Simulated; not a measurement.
# Ge6ZrCo6, a composed functional: a self-consistent calculation at fixed positions

Program: an electronic-structure code (development build), plane waves with its own PAW datasets. The cell is disordered. It was generated, and needn't be a real material.

## Input

Lengths are in Å, energies in eV and positions fractional. Keys for the starting density, mixing and convergence are left out.

```yaml
crystal:
  lattice:
    - [6.720363, -0.124228, -0.316172]
    - [0.195061, 4.61801, -1.33954]
    - [-0.250526, 0.301044, 5.95525]
  atoms:
    - { symbol: Ge, position: [0.66283, 0.944802, 0.56824] }
    - { symbol: Ge, position: [0.090899, 0.123059, 0.195042] }
    - { symbol: Ge, position: [0.419501, 0.283549, 0.286532] }
    - { symbol: Ge, position: [0.820685, 0.9267, 0.933543] }
    - { symbol: Zr, position: [0.567176, 0.496055, 0.735003] }
    - { symbol: Co, position: [0.336378, 0.950661, 0.928306] }
    - { symbol: Co, position: [0.93143, 0.418447, 0.957571] }
    - { symbol: Co, position: [0.187275, 0.595613, 0.558264] }
    - { symbol: Co, position: [0.980115, 0.195212, 0.572732] }
    - { symbol: Co, position: [0.226893, 0.653151, 0.168802] }
    - { symbol: Co, position: [0.762886, 0.310294, 0.264142] }
    - { symbol: Ge, position: [0.319675, 0.051261, 0.556936] }
    - { symbol: Ge, position: [0.885177, 0.782154, 0.286686] }
kpoints:
  mp_grid: { grid: [3, 4, 3], shift: [0.5, 0.5, 0.0] }
magnetization:
  spin_polarized: false
scf:
  occupations: { method: fermi_dirac }
  lower_state_search: "off"
hamiltonian:
  pseudopotentials: { kind: paw }
  xc:
    exchange: { pbe: { weight: 1.0, kappa: 1.177, mu: 0.2623 } }
    correlation: lda
basis:
  ecutwfc: 420
```

## Result

- Free energy: -61436.4942 eV per cell, -4725.8842 eV per atom (its zero depends on the PAW datasets)
- Energy extrapolated to zero smearing: -61436.2262 eV per cell
- Valence electrons: 198
- k-points at the start of the run: 18
- Spin: not polarised

Electrons near each atom are the smooth valence density's integral over a sphere (radii in Å: Ge 1.40, Zr 1.40, Co 1.39). The spheres may overlap, only waves up to 11 Å⁻¹ are summed, and the values aren't ionic charges.

| Atom | Electrons |
|---|---|
| Ge 1 | 13.48 |
| Ge 2 | 13.74 |
| Ge 3 | 13.56 |
| Ge 4 | 13.45 |
| Zr 5 | 10.23 |
| Co 6 | 16.78 |
| Co 7 | 17.04 |
| Co 8 | 16.76 |
| Co 9 | 17.06 |
| Co 10 | 16.86 |
| Co 11 | 17.00 |
| Ge 12 | 13.61 |
| Ge 13 | 13.60 |

Long-wave Fourier components of the smooth valence density, as its integral over the cell times exp(-iG·r), in electrons:

| h k l | d, Å | Re | Im |
|---|---|---|---|
| 1 0 0 | 6.701 | 25.0 | -9.18 |
| 0 0 1 | 5.786 | -7.22 | -17.5 |
| 0 1 0 | 4.681 | 12.2 | -12.9 |
| 1 0 -1 | 4.573 | 9.88 | 16.9 |
| 1 0 1 | 4.208 | 5.35 | -7.02 |
| 0 1 -1 | 4.131 | 6.14 | 0.61 |
| 1 1 0 | 3.866 | 5.24 | -4.31 |
| 1 -1 0 | 3.810 | -20.8 | 6.13 |
| 1 1 -1 | 3.638 | -17.9 | -1.59 |
| 1 -1 1 | 3.406 | -24.7 | -15.3 |
| 2 0 0 | 3.350 | -22.4 | 25.5 |
| 0 1 1 | 3.290 | -11.9 | 19.4 |
| 2 0 -1 | 3.011 | -5.82 | 11.9 |
| 1 -1 -1 | 2.997 | 6.18 | -7.69 |

This state isn't known to be the ground state.
